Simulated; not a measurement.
# NSiCH6, r2SCAN: a self-consistent calculation at fixed positions

Program: an electronic-structure code (development build), plane waves with its own PAW datasets. The system is an isolated atom, molecule or cluster in a periodic box.

## Input

Lengths are in Å, energies in eV and positions fractional. Keys for the starting density, mixing and convergence are left out.

```yaml
crystal:
  lattice:
    - [12.009126, 0.0, 0.0]
    - [0.0, 11.2564, 0.0]
    - [0.0, 0.0, 12.44382]
  atoms:
    - { symbol: "N", position: [0.605281773, 0.465003145, 0.416809234] }
    - { symbol: Si, position: [0.539817264, 0.421640621, 0.546704641], spin: 1.0 }
    - { symbol: C, position: [0.441133271, 0.536656255, 0.584324196] }
    - { symbol: H, position: [0.569992499, 0.528644331, 0.392117947] }
    - { symbol: H, position: [0.594607595, 0.390252949, 0.370410668] }
    - { symbol: H, position: [0.627422292, 0.429151727, 0.622288483] }
    - { symbol: H, position: [0.403351178, 0.574868578, 0.505181603] }
    - { symbol: H, position: [0.479549437, 0.609747051, 0.622026589] }
    - { symbol: H, position: [0.372577708, 0.503858616, 0.629589332] }
kpoints:
  mp_grid: { grid: [1, 1, 1], shift: [0.0, 0.0, 0.0] }
magnetization:
  spin_polarized: true
scf:
  occupations: { method: fermi_dirac }
hamiltonian:
  pseudopotentials: { kind: paw }
  xc: r2scan
basis:
  ecutwfc: 500
```

## Result

- Free energy: -1370.6542 eV per cell, -152.2949 eV per atom (its zero depends on the PAW datasets)
- Energy extrapolated to zero smearing: -1370.6542 eV per cell
- Valence electrons: 19
- k-points at the start of the run: 1
- Spin: collinear
- Total spin moment of the cell: about 1.0 μB

Electrons near each atom are the smooth valence density's integral over a sphere (radii in Å: N 1.02, Si 1.40, C 1.06, H 0.66). The spheres may overlap, only waves up to 11 Å⁻¹ are summed, and the values aren't ionic charges. The spin moments are the program's own, from other spheres that don't overlap.

| Atom | Electrons | Spin moment, μB |
|---|---|---|
| N 1 | 5.45 | 0.02 |
| Si 2 | 4.08 | 0.05 |
| C 3 | 4.57 | 0.01 |
| H 4 | 1.25 | 0.00 |
| H 5 | 0.94 | 0.00 |
| H 6 | 0.78 | 0.03 |
| H 7 | 0.78 | 0.00 |
| H 8 | 0.91 | 0.01 |
| H 9 | 0.90 | 0.00 |

Long-wave Fourier components of the smooth valence density, as its integral over the cell times exp(-iG·r), in electrons:

| h k l | d, Å | Re | Im |
|---|---|---|---|
| 0 0 1 | 12.444 | -15.6 | 1.39 |
| 1 0 0 | 12.009 | -15.7 | 2.91 |
| 0 1 0 | 11.256 | -16.9 | -1.71 |
| 1 0 1 | 8.641 | 15.7 | -3.76 |
| 1 0 -1 | 8.641 | 10.3 | -0.92 |
| 0 1 1 | 8.348 | 13.0 | 0.34 |
| 0 1 -1 | 8.348 | 14.9 | 2.50 |
| 1 1 0 | 8.213 | 16.2 | -1.33 |
| 1 -1 0 | 8.213 | 11.7 | -3.83 |
| 1 1 1 | 6.854 | -15.0 | 2.22 |
| 1 1 -1 | 6.854 | -11.7 | -0.17 |
| 1 -1 1 | 6.854 | -13.1 | 4.21 |
| 1 -1 -1 | 6.854 | -6.33 | 2.11 |
| 0 0 2 | 6.222 | 7.64 | -1.80 |

This state isn't known to be the ground state.
